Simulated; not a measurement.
# Si2Pt2ErCB6Pd3, PBE: a self-consistent calculation at fixed positions

Program: an electronic-structure code (development build), plane waves with its own PAW datasets. The cell is a stack of two films. It was generated, and needn't be a real material.

## Input

Lengths are in Å, energies in eV and positions fractional. Keys for the starting density, mixing and convergence are left out.

```yaml
crystal:
  lattice:
    - [3.683289, -0.01102, -0.009949]
    - [0.015437, -5.182792, 0.003354]
    - [-0.02476, -0.005959, 9.209435]
  atoms:
    - { symbol: Si, position: [0.368943, 0.496888, 0.374229] }
    - { symbol: Si, position: [0.358385, 0.960977, 0.377351] }
    - { symbol: Pt, position: [0.901559, 0.258807, 0.37036] }
    - { symbol: Pt, position: [0.358244, 0.219514, 0.120514] }
    - { symbol: Er, position: [0.887145, 0.719912, 0.114831] }
    - { symbol: C, position: [0.880562, 0.23658, 0.131924] }
    - { symbol: B, position: [0.524136, 0.903734, 0.592964] }
    - { symbol: B, position: [0.562645, 0.42619, 0.752084] }
    - { symbol: B, position: [0.536436, 0.909293, 0.898126] }
    - { symbol: B, position: [0.516551, 0.580202, 0.601633] }
    - { symbol: B, position: [0.526069, 0.084218, 0.732811] }
    - { symbol: B, position: [0.518017, 0.59352, 0.883556] }
    - { symbol: Pd, position: [0.016813, 0.255259, 0.59763] }
    - { symbol: Pd, position: [0.039041, 0.764285, 0.731007] }
    - { symbol: Pd, position: [0.040376, 0.2866, 0.879546] }
kpoints:
  mp_grid: { grid: [5, 4, 2], shift: [0.5, 0.0, 0.5] }
magnetization:
  spin_polarized: false
scf:
  occupations: { method: fermi_dirac }
  lower_state_search: "off"
hamiltonian:
  pseudopotentials: { kind: paw }
  xc: pbe
basis:
  ecutwfc: 420
```

## Result

- Free energy: -60501.2829 eV per cell, -4033.4189 eV per atom (its zero depends on the PAW datasets)
- Energy extrapolated to zero smearing: -60500.9417 eV per cell
- Valence electrons: 142
- k-points at the start of the run: 20
- Spin: not polarised

Electrons near each atom are the smooth valence density's integral over a sphere (radii in Å: Si 1.40, Pt 1.40, Er 1.40, C 1.06, B 1.15, Pd 1.40). The spheres may overlap, only waves up to 11 Å⁻¹ are summed, and the values aren't ionic charges.

| Atom | Electrons |
|---|---|
| Si 1 | 4.24 |
| Si 2 | 3.82 |
| Pt 3 | 18.06 |
| Pt 4 | 17.81 |
| Er 5 | 20.08 |
| C 6 | 4.30 |
| B 7 | 3.30 |
| B 8 | 3.71 |
| B 9 | 2.94 |
| B 10 | 3.22 |
| B 11 | 3.35 |
| B 12 | 3.32 |
| Pd 13 | 17.99 |
| Pd 14 | 17.50 |
| Pd 15 | 17.58 |

Long-wave Fourier components of the smooth valence density, as its integral over the cell times exp(-iG·r), in electrons:

| h k l | d, Å | Re | Im |
|---|---|---|---|
| 0 0 1 | 9.209 | 9.77 | 5.34 |
| 0 1 0 | 5.183 | -4.14 | -26.3 |
| 0 0 2 | 4.605 | -8.38 | -19.2 |
| 0 1 1 | 4.519 | -9.35 | 9.38 |
| 0 1 -1 | 4.514 | 5.14 | 11.0 |
| 1 0 0 | 3.683 | 43.0 | 1.58 |
| 0 1 2 | 3.445 | 14.7 | -16.1 |
| 0 1 -2 | 3.440 | -16.9 | -9.20 |
| 1 0 -1 | 3.426 | -12.9 | -12.8 |
| 1 0 1 | 3.413 | 6.53 | 8.99 |
| 0 0 3 | 3.070 | -7.74 | -19.2 |
| 1 1 0 | 3.011 | -16.5 | -9.55 |
| 1 -1 0 | 2.994 | 5.39 | 2.88 |
| 1 0 -2 | 2.884 | -3.66 | 2.36 |

This state isn't known to be the ground state.
